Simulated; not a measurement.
# K2Au2S2P8Cd4, r2SCAN: a self-consistent calculation at fixed positions

Program: an electronic-structure code (development build), plane waves with its own PAW datasets. The cell is a stack of two films. It was generated, and needn't be a real material.

## Input

Lengths are in Å, energies in eV and positions fractional. Keys for the starting density, mixing and convergence are left out.

```yaml
crystal:
  lattice:
    - [9.160155, -0.064961, 0.256678]
    - [-0.372658, 5.355787, 0.064108]
    - [0.283208, 0.14147, 9.801566]
  atoms:
    - { symbol: K, position: [0.420261, 0.467835, 0.20455] }
    - { symbol: K, position: [0.833069, 0.246999, 0.268445] }
    - { symbol: Au, position: [0.792724, 0.800136, 0.075901] }
    - { symbol: Au, position: [0.106911, 0.901589, 0.243307] }
    - { symbol: S, position: [0.576508, 0.023329, 0.053878] }
    - { symbol: S, position: [0.020005, 0.609525, 0.091617] }
    - { symbol: P, position: [0.035587, 0.951447, 0.441493] }
    - { symbol: P, position: [0.042638, 0.442146, 0.724079] }
    - { symbol: P, position: [0.549081, 0.44123, 0.7176] }
    - { symbol: P, position: [0.538258, 0.975213, 0.416773] }
    - { symbol: P, position: [0.17627, 0.136344, 0.819636] }
    - { symbol: P, position: [0.916183, 0.239581, 0.504325] }
    - { symbol: P, position: [0.438424, 0.64489, 0.521483] }
    - { symbol: P, position: [0.662672, 0.754098, 0.804904] }
    - { symbol: Cd, position: [0.201805, 0.774225, 0.614015] }
    - { symbol: Cd, position: [0.900732, 0.578726, 0.901917] }
    - { symbol: Cd, position: [0.377796, 0.307201, 0.897482] }
    - { symbol: Cd, position: [0.699598, 0.069627, 0.612281] }
kpoints:
  mp_grid: { grid: [2, 4, 2], shift: [0.5, 0.0, 0.5] }
magnetization:
  spin_polarized: false
scf:
  occupations: { method: fermi_dirac }
  lower_state_search: "off"
hamiltonian:
  pseudopotentials: { kind: paw }
  xc: r2scan
basis:
  ecutwfc: 500
```

## Result

- Free energy: -70364.8523 eV per cell, -3909.1585 eV per atom (its zero depends on the PAW datasets)
- Energy extrapolated to zero smearing: -70364.7501 eV per cell
- Valence electrons: 188
- k-points at the start of the run: 8
- Spin: not polarised

Electrons near each atom are the smooth valence density's integral over a sphere (radii in Å: K 1.40, Au 1.40, S 1.32, P 1.39, Cd 1.40). The spheres may overlap, only waves up to 11 Å⁻¹ are summed, and the values aren't ionic charges.

| Atom | Electrons |
|---|---|
| K 1 | 7.81 |
| K 2 | 8.00 |
| Au 3 | 18.07 |
| Au 4 | 18.18 |
| S 5 | 5.22 |
| S 6 | 5.63 |
| P 7 | 5.36 |
| P 8 | 4.61 |
| P 9 | 4.68 |
| P 10 | 4.44 |
| P 11 | 4.57 |
| P 12 | 4.79 |
| P 13 | 4.54 |
| P 14 | 4.53 |
| Cd 15 | 18.87 |
| Cd 16 | 19.30 |
| Cd 17 | 18.98 |
| Cd 18 | 18.97 |

Long-wave Fourier components of the smooth valence density, as its integral over the cell times exp(-iG·r), in electrons:

| h k l | d, Å | Re | Im |
|---|---|---|---|
| 0 0 1 | 9.787 | 14.5 | 14.1 |
| 1 0 0 | 9.122 | 17.3 | 9.62 |
| 1 0 1 | 6.878 | 6.56 | -1.93 |
| 1 0 -1 | 6.485 | 1.80 | 25.1 |
| 0 1 0 | 5.351 | 10.4 | 19.3 |
| 0 0 2 | 4.893 | 1.40 | -17.7 |
| 1 -1 0 | 4.780 | -1.08 | -20.3 |
| 0 1 1 | 4.753 | -18.6 | -13.6 |
| 0 1 -1 | 4.639 | -36.8 | 17.9 |
| 2 0 0 | 4.561 | -12.3 | 5.86 |
| 1 1 0 | 4.467 | 2.74 | 37.3 |
| 1 0 2 | 4.422 | 3.70 | 16.3 |
| 1 -1 1 | 4.304 | 35.9 | -40.9 |
| 1 -1 -1 | 4.287 | 37.9 | -11.6 |

This state isn't known to be the ground state.
